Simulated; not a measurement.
# Eu2Zn2, PBE: a self-consistent calculation at fixed positions

Program: an electronic-structure code (development build), plane waves with its own PAW datasets. The cell matches entry 1524569 of the Crystallography Open Database, at 0.963 times its volume per atom.

## Input

Lengths are in Å, energies in eV and positions fractional. Keys for the starting density, mixing and convergence are left out.

```yaml
crystal:
  lattice:
    - [3.75986211, 0.0, 0.0]
    - [0.0, 3.75986211, 0.0]
    - [0.0, 0.0, 7.51972422]
  atoms:
    - { symbol: Eu, position: [0.0, 0.0, 0.0] }
    - { symbol: Eu, position: [0.0, 0.0, 0.5] }
    - { symbol: Zn, position: [0.5, 0.5, 0.25] }
    - { symbol: Zn, position: [0.5, 0.5, 0.75] }
kpoints:
  mp_grid: { grid: [5, 5, 3], shift: [0.5, 0.5, 0.0] }
magnetization:
  spin_polarized: true
scf:
  occupations: { method: cold, width: 0.0208 }
hamiltonian:
  pseudopotentials: { kind: paw }
  xc: pbe
basis:
  ecutwfc: 420
```

## Result

- Free energy: -24172.2285 eV per cell, -6043.0571 eV per atom (its zero depends on the PAW datasets)
- Energy extrapolated to zero smearing: -24172.2285 eV per cell
- Valence electrons: 58
- k-points at the start of the run: 38 (the crystal's symmetry wasn't imposed)
- Spin: collinear
- Total spin moment of the cell: about 0.0 μB

Electrons near each atom are the smooth valence density's integral over a sphere (radii in Å: Eu 1.40, Zn 1.40). The spheres may overlap, only waves up to 11 Å⁻¹ are summed, and the values aren't ionic charges. The spin moments are the program's own, from other spheres that don't overlap.

| Atom | Electrons | Spin moment, μB |
|---|---|---|
| Eu 1 | 14.79 | -6.78 |
| Eu 2 | 14.79 | 6.78 |
| Zn 3 | 11.14 | 0.00 |
| Zn 4 | 11.14 | 0.00 |

Long-wave Fourier components of the smooth valence density, as its integral over the cell times exp(-iG·r), in electrons:

| h k l | d, Å | Re | Im |
|---|---|---|---|
| 0 0 2 | 3.760 | 4.08 | 0.00 |
| 0 1 0 | 3.760 | 4.08 | 0.00 |
| 1 0 0 | 3.760 | 4.08 | 0.00 |
| 0 1 2 | 2.659 | 33.0 | 0.00 |
| 0 1 -2 | 2.659 | 33.0 | 0.00 |
| 1 0 2 | 2.659 | 33.0 | 0.00 |
| 1 0 -2 | 2.659 | 33.0 | 0.00 |
| 1 1 0 | 2.659 | 32.9 | 0.00 |
| 1 -1 0 | 2.659 | 32.9 | 0.00 |
| 1 1 2 | 2.171 | 0.25 | 0.00 |
| 1 1 -2 | 2.171 | 0.24 | 0.00 |
| 1 -1 2 | 2.171 | 0.25 | 0.00 |
| 1 -1 -2 | 2.171 | 0.25 | 0.00 |
| 0 0 4 | 1.880 | 22.9 | 0.00 |

This state isn't known to be the ground state.
